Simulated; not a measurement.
# Br2N2Hf2, PBEsol: a self-consistent calculation at fixed positions

Program: an electronic-structure code (development build), plane waves with its own PAW datasets. The cell is strained, with displaced atoms. It was generated, and needn't be a real material.

## Input

Lengths are in Å, energies in eV and positions fractional. Keys for the starting density, mixing and convergence are left out.

```yaml
crystal:
  lattice:
    - [3.871396, 0.118271, -0.028598]
    - [0.102308, 3.458312, 0.073192]
    - [-0.06005, 0.177673, 8.468975]
  atoms:
    - { symbol: Br, position: [0.235633, 0.248413, 0.333327] }
    - { symbol: Br, position: [0.739817, 0.768564, 0.668851] }
    - { symbol: "N", position: [0.259971, 0.23745, 0.95084] }
    - { symbol: "N", position: [0.748297, 0.758495, 0.048438] }
    - { symbol: Hf, position: [0.27899, 0.763175, 0.097976] }
    - { symbol: Hf, position: [0.751361, 0.266494, 0.902743] }
kpoints:
  mp_grid: { grid: [5, 5, 2], shift: [0.5, 0.5, 0.5] }
magnetization:
  spin_polarized: false
scf:
  occupations: { method: fermi_dirac, width: 0.0219 }
  lower_state_search: "off"
hamiltonian:
  pseudopotentials: { kind: paw }
  xc: pbesol
basis:
  ecutwfc: 420
```

## Result

- Free energy: -37434.9464 eV per cell, -6239.1577 eV per atom (its zero depends on the PAW datasets)
- Energy extrapolated to zero smearing: -37434.9464 eV per cell
- Valence electrons: 76
- k-points at the start of the run: 25
- Spin: not polarised

Electrons near each atom are the smooth valence density's integral over a sphere (radii in Å: Br 1.40, N 1.02, Hf 1.40). The spheres may overlap, only waves up to 11 Å⁻¹ are summed, and the values aren't ionic charges.

| Atom | Electrons |
|---|---|
| Br 1 | 6.17 |
| Br 2 | 6.18 |
| N 3 | 5.25 |
| N 4 | 5.27 |
| Hf 5 | 24.84 |
| Hf 6 | 24.75 |

Long-wave Fourier components of the smooth valence density, as its integral over the cell times exp(-iG·r), in electrons:

| h k l | d, Å | Re | Im |
|---|---|---|---|
| 0 0 1 | 8.463 | 42.8 | -0.03 |
| 0 0 2 | 4.231 | 16.3 | 0.03 |
| 1 0 0 | 3.866 | -3.64 | 0.34 |
| 1 0 -1 | 3.538 | 22.8 | -1.17 |
| 1 0 1 | 3.495 | -28.6 | 1.88 |
| 0 1 0 | 3.451 | 0.57 | 0.03 |
| 0 1 1 | 3.245 | 17.4 | -1.57 |
| 0 1 -1 | 3.149 | -17.3 | 1.65 |
| 1 0 -2 | 2.878 | 22.0 | -3.05 |
| 1 0 2 | 2.831 | -24.4 | 3.41 |
| 0 0 3 | 2.821 | 0.34 | -0.03 |
| 0 1 2 | 2.732 | 38.5 | -3.17 |
| 1 1 0 | 2.656 | 20.5 | -5.99 |
| 0 1 -2 | 2.620 | -36.8 | 2.76 |

This state isn't known to be the ground state.
